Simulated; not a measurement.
# GeCs2F6, a composed functional: a self-consistent calculation at fixed positions

Program: an electronic-structure code (development build), plane waves with its own PAW datasets. The cell is strained, with displaced atoms. It was generated, and needn't be a real material.

## Input

Lengths are in Å, energies in eV and positions fractional. Keys for the starting density, mixing and convergence are left out.

```yaml
crystal:
  lattice:
    - [-0.088981, 4.491686, 4.435043]
    - [4.573495, -0.098134, 4.444195]
    - [4.577114, 4.504457, -0.101752]
  atoms:
    - { symbol: Ge, position: [0.969302, 0.984209, 0.030248] }
    - { symbol: Cs, position: [0.27081, 0.264243, 0.225038] }
    - { symbol: Cs, position: [0.768866, 0.739079, 0.749881] }
    - { symbol: F, position: [0.795208, 0.167814, 0.200328] }
    - { symbol: F, position: [0.178765, 0.850676, 0.207376] }
    - { symbol: F, position: [0.189819, 0.79155, 0.77722] }
    - { symbol: F, position: [0.790521, 0.165191, 0.826865] }
    - { symbol: F, position: [0.212956, 0.203208, 0.775096] }
    - { symbol: F, position: [0.815871, 0.785088, 0.21948] }
kpoints:
  mp_grid: { grid: [4, 4, 4], shift: [0.0, 0.0, 0.5] }
magnetization:
  spin_polarized: false
scf:
  occupations: { method: fermi_dirac }
  lower_state_search: "off"
hamiltonian:
  pseudopotentials: { kind: paw }
  xc: { exchange: { pbe: 0.66, rpbe: 0.34 }, correlation: pbe }
basis:
  ecutwfc: 420
```

## Result

- Free energy: -20505.5701 eV per cell, -2278.3967 eV per atom (its zero depends on the PAW datasets)
- Energy extrapolated to zero smearing: -20505.5701 eV per cell
- Valence electrons: 74
- k-points at the start of the run: 32
- Spin: not polarised

Electrons near each atom are the smooth valence density's integral over a sphere (radii in Å: Ge 1.40, Cs 1.40, F 0.96). The spheres may overlap, only waves up to 11 Å⁻¹ are summed, and the values aren't ionic charges.

| Atom | Electrons |
|---|---|
| Ge 1 | 16.24 |
| Cs 2 | 6.71 |
| Cs 3 | 6.71 |
| F 4 | 6.88 |
| F 5 | 6.75 |
| F 6 | 6.67 |
| F 7 | 6.78 |
| F 8 | 6.67 |
| F 9 | 6.90 |

Long-wave Fourier components of the smooth valence density, as its integral over the cell times exp(-iG·r), in electrons:

| h k l | d, Å | Re | Im |
|---|---|---|---|
| 0 0 1 | 5.302 | 22.7 | -2.20 |
| 0 1 0 | 5.295 | 26.2 | 1.53 |
| 1 0 0 | 5.279 | 24.3 | 2.30 |
| 1 1 1 | 5.144 | 22.4 | 1.76 |
| 0 1 1 | 4.618 | 15.4 | -5.06 |
| 1 0 1 | 4.545 | 16.3 | 1.21 |
| 1 1 0 | 4.489 | 14.5 | 7.96 |
| 1 -1 0 | 3.271 | 12.8 | -1.63 |
| 1 0 -1 | 3.253 | 7.45 | 5.89 |
| 0 1 -1 | 3.234 | 10.5 | 2.23 |
| 1 1 2 | 3.209 | 8.56 | -2.29 |
| 1 2 1 | 3.186 | 9.30 | -2.87 |
| 2 1 1 | 3.155 | 8.29 | 5.59 |
| 1 -1 -1 | 2.798 | 8.05 | 4.90 |

This state isn't known to be the ground state.
